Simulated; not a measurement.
# Tb2S4Rb2, PBE: a self-consistent calculation at fixed positions

Program: an electronic-structure code (development build), plane waves with its own PAW datasets. The cell is strained, with displaced atoms. It was generated, and needn't be a real material.

## Input

Lengths are in Å, energies in eV and positions fractional. Keys for the starting density, mixing and convergence are left out.

```yaml
crystal:
  lattice:
    - [6.075967, 3.560151, 0.016919]
    - [-1.984335, 3.489159, -0.001079]
    - [2.042139, 1.194094, 7.501885]
  atoms:
    - { symbol: Tb, position: [0.992024, 0.495409, 0.511301] }
    - { symbol: Tb, position: [0.504212, 0.013002, 0.497048] }
    - { symbol: S, position: [0.262269, 0.479381, 0.69755] }
    - { symbol: S, position: [0.786976, 0.005321, 0.692778] }
    - { symbol: S, position: [0.240476, 0.99213, 0.305538] }
    - { symbol: S, position: [0.717484, 0.494208, 0.318237] }
    - { symbol: Rb, position: [0.006477, 0.000296, 0.998473] }
    - { symbol: Rb, position: [0.511288, 0.48657, 0.997794] }
kpoints:
  mp_grid: { grid: [3, 5, 3], shift: [0.0, 0.0, 0.5] }
magnetization:
  spin_polarized: false
scf:
  occupations: { method: fermi_dirac }
  lower_state_search: "off"
hamiltonian:
  pseudopotentials: { kind: paw }
  xc: pbe
basis:
  ecutwfc: 420
```

## Result

- Free energy: -30033.8525 eV per cell, -3754.2316 eV per atom (its zero depends on the PAW datasets)
- Energy extrapolated to zero smearing: -30033.0597 eV per cell
- Valence electrons: 80
- k-points at the start of the run: 23
- Spin: not polarised

Electrons near each atom are the smooth valence density's integral over a sphere (radii in Å: Tb 1.40, S 1.32, Rb 1.40). The spheres may overlap, only waves up to 11 Å⁻¹ are summed, and the values aren't ionic charges.

| Atom | Electrons |
|---|---|
| Tb 1 | 16.87 |
| Tb 2 | 16.88 |
| S 3 | 5.37 |
| S 4 | 5.42 |
| S 5 | 5.34 |
| S 6 | 5.41 |
| Rb 7 | 7.49 |
| Rb 8 | 7.49 |

Long-wave Fourier components of the smooth valence density, as its integral over the cell times exp(-iG·r), in electrons:

| h k l | d, Å | Re | Im |
|---|---|---|---|
| 0 0 1 | 7.496 | -26.7 | 1.25 |
| 1 0 0 | 6.710 | 0.05 | 1.24 |
| 1 0 1 | 5.981 | -0.03 | 1.34 |
| 1 0 -1 | 4.383 | 0.21 | -3.75 |
| 0 1 0 | 4.014 | 0.01 | -2.64 |
| 1 0 2 | 3.799 | -0.41 | -1.43 |
| 0 0 2 | 3.748 | 26.3 | -0.69 |
| 0 1 -1 | 3.539 | -0.42 | 2.50 |
| 0 1 1 | 3.538 | 0.77 | -0.11 |
| 2 0 1 | 3.481 | -14.7 | -0.95 |
| 1 1 0 | 3.464 | -13.7 | 0.24 |
| 1 -1 0 | 3.426 | -13.7 | -2.01 |
| 2 0 0 | 3.355 | 22.3 | -0.19 |
| 1 1 1 | 3.349 | 22.1 | -1.19 |

This state isn't known to be the ground state.
